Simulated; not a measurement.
# O2AgMn, a composed functional: a self-consistent calculation at fixed positions

Program: an electronic-structure code (development build), plane waves with its own PAW datasets. The cell is a known structure type with other elements put in, then strained and with its atoms displaced. It was generated, and needn't be a real material.

## Input

Lengths are in Å, energies in eV and positions fractional. Keys for the starting density, mixing and convergence are left out.

```yaml
crystal:
  lattice:
    - [1.448092, 2.46822, 0.012343]
    - [-1.425633, 2.455254, -0.010973]
    - [0.040659, -1.639521, 5.898218]
  atoms:
    - { symbol: O, position: [0.103359, 0.151387, 0.383346] }
    - { symbol: O, position: [0.879797, 0.897343, 0.620457] }
    - { symbol: Ag, position: [0.001475, 0.012679, 0.999381] }
    - { symbol: Mn, position: [0.531088, 0.472626, 0.497867], spin: 4.5 }
kpoints:
  mp_grid: { grid: [4, 5, 2], shift: [0, 0, 0] }
magnetization:
  spin_polarized: true
scf:
  occupations: { method: fermi_dirac }
hamiltonian:
  pseudopotentials: { kind: paw }
  xc:
    exchange: pbe
    correlation: pbe
    exx: { coeff: 0.355, omega: 0.28 }
basis:
  ecutwfc: 420
```

## Result

The hybrid ran on the mesh above. Its free energy and density were then corrected to a 7×7×3 mesh, by adding the change that a PBE run showed between the two meshes.

- Free energy: -12623.7799 eV per cell, -3155.9450 eV per atom (its zero depends on the PAW datasets)
- Valence electrons: 46
- k-points at the start of the run: 22
- Spin: collinear
- Total spin moment of the cell: about 2.0 μB

Electrons near each atom are the smooth valence density's integral over a sphere (radii in Å: O 0.95, Ag 1.40, Mn 1.40). The spheres may overlap, only waves up to 11 Å⁻¹ are summed, and the values aren't ionic charges. The spin moments are the program's own, from other spheres that don't overlap.

| Atom | Electrons | Spin moment, μB |
|---|---|---|
| O 1 | 6.05 | -0.01 |
| O 2 | 6.01 | -0.01 |
| Ag 3 | 18.12 | -0.07 |
| Mn 4 | 17.60 | 1.77 |

Long-wave Fourier components of the smooth valence density, as its integral over the cell times exp(-iG·r), in electrons:

| h k l | d, Å | Re | Im |
|---|---|---|---|
| 0 0 1 | 5.898 | -4.64 | -0.01 |
| 0 0 2 | 2.949 | 23.3 | 0.35 |
| 1 0 0 | 2.472 | 7.81 | 1.97 |
| 0 1 0 | 2.443 | 7.10 | -3.21 |
| 1 1 -1 | 2.438 | 6.40 | -1.07 |
| 1 0 -1 | 2.389 | 18.1 | -2.00 |
| 0 1 -1 | 2.389 | 18.9 | 0.54 |
| 1 1 0 | 2.372 | 19.6 | -1.18 |
| 1 0 1 | 2.184 | 10.6 | -1.83 |
| 1 1 -2 | 2.151 | 10.6 | -0.78 |
| 0 1 1 | 2.145 | 10.4 | 1.91 |
| 0 1 -2 | 2.040 | -3.02 | -1.31 |
| 1 0 -2 | 2.024 | -2.45 | 1.22 |
| 1 1 1 | 2.021 | -3.53 | -0.14 |

This state isn't known to be the ground state.
